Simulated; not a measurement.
# EuCo2Al9, PBE: a self-consistent calculation at fixed positions

Program: an electronic-structure code (development build), plane waves with its own PAW datasets. The cell is strained, with displaced atoms. It was generated, and needn't be a real material.

## Input

Lengths are in Å, energies in eV and positions fractional. Keys for the starting density, mixing and convergence are left out.

```yaml
crystal:
  lattice:
    - [7.95015, -0.028976, 0.026087]
    - [-4.000169, 6.853889, -0.023659]
    - [0.012929, -0.006075, 3.927447]
  atoms:
    - { symbol: Eu, position: [0.993318, 0.995714, 0.991288] }
    - { symbol: Co, position: [0.329582, 0.675727, 0.000429] }
    - { symbol: Co, position: [0.669169, 0.336165, 0.99094] }
    - { symbol: Al, position: [0.495769, 0.000325, 0.975161] }
    - { symbol: Al, position: [0.504934, 0.505355, 0.002566] }
    - { symbol: Al, position: [0.994655, 0.497099, 0.990068] }
    - { symbol: Al, position: [0.214534, 0.438275, 0.498813] }
    - { symbol: Al, position: [0.78385, 0.211548, 0.481332] }
    - { symbol: Al, position: [0.57083, 0.778604, 0.486827] }
    - { symbol: Al, position: [0.781412, 0.577529, 0.504214] }
    - { symbol: Al, position: [0.199742, 0.786553, 0.482481] }
    - { symbol: Al, position: [0.412373, 0.208714, 0.502497] }
kpoints:
  mp_grid: { grid: [3, 3, 5], shift: [0.0, 0.0, 0.5] }
magnetization:
  spin_polarized: false
scf:
  occupations: { method: fermi_dirac }
  lower_state_search: "off"
hamiltonian:
  pseudopotentials: { kind: paw }
  xc: pbe
basis:
  ecutwfc: 420
```

## Result

- Free energy: -23854.2651 eV per cell, -1987.8554 eV per atom (its zero depends on the PAW datasets)
- Energy extrapolated to zero smearing: -23853.7953 eV per cell
- Valence electrons: 78
- k-points at the start of the run: 23
- Spin: not polarised

Electrons near each atom are the smooth valence density's integral over a sphere (radii in Å: Eu 1.40, Co 1.39, Al 1.40). The spheres may overlap, only waves up to 11 Å⁻¹ are summed, and the values aren't ionic charges.

| Atom | Electrons |
|---|---|
| Eu 1 | 14.67 |
| Co 2 | 17.21 |
| Co 3 | 17.20 |
| Al 4 | 2.40 |
| Al 5 | 2.33 |
| Al 6 | 2.42 |
| Al 7 | 2.16 |
| Al 8 | 2.14 |
| Al 9 | 2.17 |
| Al 10 | 2.17 |
| Al 11 | 2.16 |
| Al 12 | 2.10 |

Long-wave Fourier components of the smooth valence density, as its integral over the cell times exp(-iG·r), in electrons:

| h k l | d, Å | Re | Im |
|---|---|---|---|
| 1 -1 0 | 6.895 | -6.17 | -0.68 |
| 1 0 0 | 6.852 | -4.70 | 0.52 |
| 0 1 0 | 6.839 | -4.89 | 1.26 |
| 2 -1 0 | 3.975 | 38.2 | 1.91 |
| 1 -2 0 | 3.968 | 38.4 | 1.72 |
| 1 1 0 | 3.943 | 38.5 | -0.28 |
| 0 0 1 | 3.927 | 36.6 | 1.33 |
| 2 -2 0 | 3.448 | -0.35 | -0.71 |
| 2 0 0 | 3.426 | -3.32 | 0.75 |
| 1 -1 1 | 3.423 | -3.23 | -0.24 |
| 0 2 0 | 3.420 | -3.12 | 1.39 |
| 1 0 1 | 3.413 | -3.32 | 0.63 |
| 0 1 -1 | 3.410 | -3.28 | 0.48 |
| 1 -1 -1 | 3.402 | -4.85 | -0.60 |

This state isn't known to be the ground state.
